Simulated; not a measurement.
# Os2Si2La, a composed functional: a self-consistent calculation at fixed positions

Program: an electronic-structure code (development build), plane waves with its own PAW datasets. The cell is strained, with displaced atoms. It was generated, and needn't be a real material.

## Input

Lengths are in Å, energies in eV and positions fractional. Keys for the starting density, mixing and convergence are left out.

```yaml
crystal:
  lattice:
    - [0.009144, 4.203211, 0.040735]
    - [4.178097, 0.009144, 0.063879]
    - [2.017101, 2.057383, -5.112092]
  atoms:
    - { symbol: Os, position: [0.716015, 0.233013, 0.490933] }
    - { symbol: Os, position: [0.245681, 0.756337, 0.485737] }
    - { symbol: Si, position: [0.376087, 0.37322, 0.252077] }
    - { symbol: Si, position: [0.624121, 0.631632, 0.738071] }
    - { symbol: La, position: [0.006543, 0.00486, 0.992366] }
kpoints:
  mp_grid: { grid: [5, 5, 4], shift: [0.5, 0.5, 0.0] }
magnetization:
  spin_polarized: false
scf:
  occupations: { method: fermi_dirac }
  lower_state_search: "off"
hamiltonian:
  pseudopotentials: { kind: paw }
  xc:
    exchange: { pbe: { weight: 1.0, kappa: 1.298, mu: 0.2688 } }
    correlation: pbe
basis:
  ecutwfc: 420
```

## Result

- Free energy: -30549.8991 eV per cell, -6109.9798 eV per atom (its zero depends on the PAW datasets)
- Energy extrapolated to zero smearing: -30549.8539 eV per cell
- Valence electrons: 51
- k-points at the start of the run: 51
- Spin: not polarised

Electrons near each atom are the smooth valence density's integral over a sphere (radii in Å: Os 1.40, Si 1.40, La 1.40). The spheres may overlap, only waves up to 11 Å⁻¹ are summed, and the values aren't ionic charges.

| Atom | Electrons |
|---|---|
| Os 1 | 15.05 |
| Os 2 | 15.02 |
| Si 3 | 4.03 |
| Si 4 | 3.86 |
| La 5 | 8.26 |

Long-wave Fourier components of the smooth valence density, as its integral over the cell times exp(-iG·r), in electrons:

| h k l | d, Å | Re | Im |
|---|---|---|---|
| 0 0 1 | 5.162 | -18.9 | -1.58 |
| 1 0 0 | 3.919 | 1.00 | -0.51 |
| 0 1 0 | 3.913 | 4.89 | -0.09 |
| 1 0 1 | 3.867 | 4.98 | 0.29 |
| 0 1 1 | 3.832 | 1.88 | -0.07 |
| 1 1 1 | 2.968 | -11.3 | -4.14 |
| 1 -1 0 | 2.957 | -11.9 | -1.59 |
| 0 1 -1 | 2.696 | 2.99 | -0.25 |
| 1 0 -1 | 2.688 | 6.14 | -0.24 |
| 1 0 2 | 2.638 | 3.28 | -0.03 |
| 0 1 2 | 2.618 | 4.72 | 0.36 |
| 1 1 0 | 2.613 | 18.1 | 2.16 |
| 0 0 2 | 2.581 | 16.5 | 2.42 |
| 1 -1 1 | 2.574 | 17.8 | 2.54 |

This state isn't known to be the ground state.
